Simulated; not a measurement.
# NS2Br6Cu, PBE: a self-consistent calculation at fixed positions

Program: an electronic-structure code (development build), plane waves with its own PAW datasets. The cell is a known structure type with other elements put in, then strained and with its atoms displaced. It was generated, and needn't be a real material.

## Input

Lengths are in Å, energies in eV and positions fractional. Keys for the starting density, mixing and convergence are left out.

```yaml
crystal:
  lattice:
    - [0.061583, -0.117536, 7.461128]
    - [4.840238, -3.964363, 3.837362]
    - [4.714211, 3.88923, -3.756364]
  atoms:
    - { symbol: "N", position: [0.987972, 0.506187, 0.494463] }
    - { symbol: S, position: [0.184946, 0.298492, 0.683536] }
    - { symbol: S, position: [0.814818, 0.680637, 0.317513] }
    - { symbol: Br, position: [0.311555, 0.690738, 0.308967] }
    - { symbol: Br, position: [0.705183, 0.299144, 0.712436] }
    - { symbol: Cu, position: [0.997847, 0.998555, 0.996347] }
    - { symbol: Br, position: [0.23471, 0.182337, 0.170072] }
    - { symbol: Br, position: [0.230424, 0.822315, 0.823315] }
    - { symbol: Br, position: [0.765876, 0.172601, 0.17989] }
    - { symbol: Br, position: [0.761725, 0.821138, 0.82125] }
kpoints:
  mp_grid: { grid: [4, 3, 3], shift: [0.0, 0.0, 0.0] }
magnetization:
  spin_polarized: false
scf:
  occupations: { method: fermi_dirac }
  lower_state_search: "off"
hamiltonian:
  pseudopotentials: { kind: paw }
  xc: pbe
basis:
  ecutwfc: 420
```

## Result

- Free energy: -25509.5439 eV per cell, -2550.9544 eV per atom (its zero depends on the PAW datasets)
- Energy extrapolated to zero smearing: -25509.3797 eV per cell
- Valence electrons: 78
- k-points at the start of the run: 19
- Spin: not polarised

Electrons near each atom are the smooth valence density's integral over a sphere (radii in Å: N 1.02, S 1.32, Br 1.40, Cu 1.40). The spheres may overlap, only waves up to 11 Å⁻¹ are summed, and the values aren't ionic charges.

| Atom | Electrons |
|---|---|
| N 1 | 5.63 |
| S 2 | 5.72 |
| S 3 | 6.35 |
| Br 4 | 5.94 |
| Br 5 | 6.00 |
| Cu 6 | 18.80 |
| Br 7 | 5.93 |
| Br 8 | 5.97 |
| Br 9 | 5.94 |
| Br 10 | 5.95 |

Long-wave Fourier components of the smooth valence density, as its integral over the cell times exp(-iG·r), in electrons:

| h k l | d, Å | Re | Im |
|---|---|---|---|
| 0 1 0 | 6.057 | 15.7 | -0.04 |
| 0 0 1 | 5.964 | 15.8 | 0.62 |
| 1 1 0 | 5.925 | 15.5 | -0.33 |
| 1 0 -1 | 5.832 | 15.6 | -0.59 |
| 1 1 -1 | 5.457 | 23.1 | 0.20 |
| 1 0 0 | 5.282 | 23.5 | 0.69 |
| 0 1 1 | 4.776 | 26.8 | 0.55 |
| 0 1 -1 | 3.866 | 24.3 | -1.52 |
| 2 1 -1 | 3.729 | 18.2 | 0.66 |
| 1 2 0 | 3.636 | 18.1 | 1.07 |
| 1 0 -2 | 3.554 | 19.0 | -1.05 |
| 1 1 1 | 3.544 | 18.7 | 1.24 |
| 1 -1 -1 | 3.541 | 17.6 | -0.18 |
| 1 2 -1 | 3.292 | 10.5 | 0.89 |

This state isn't known to be the ground state.
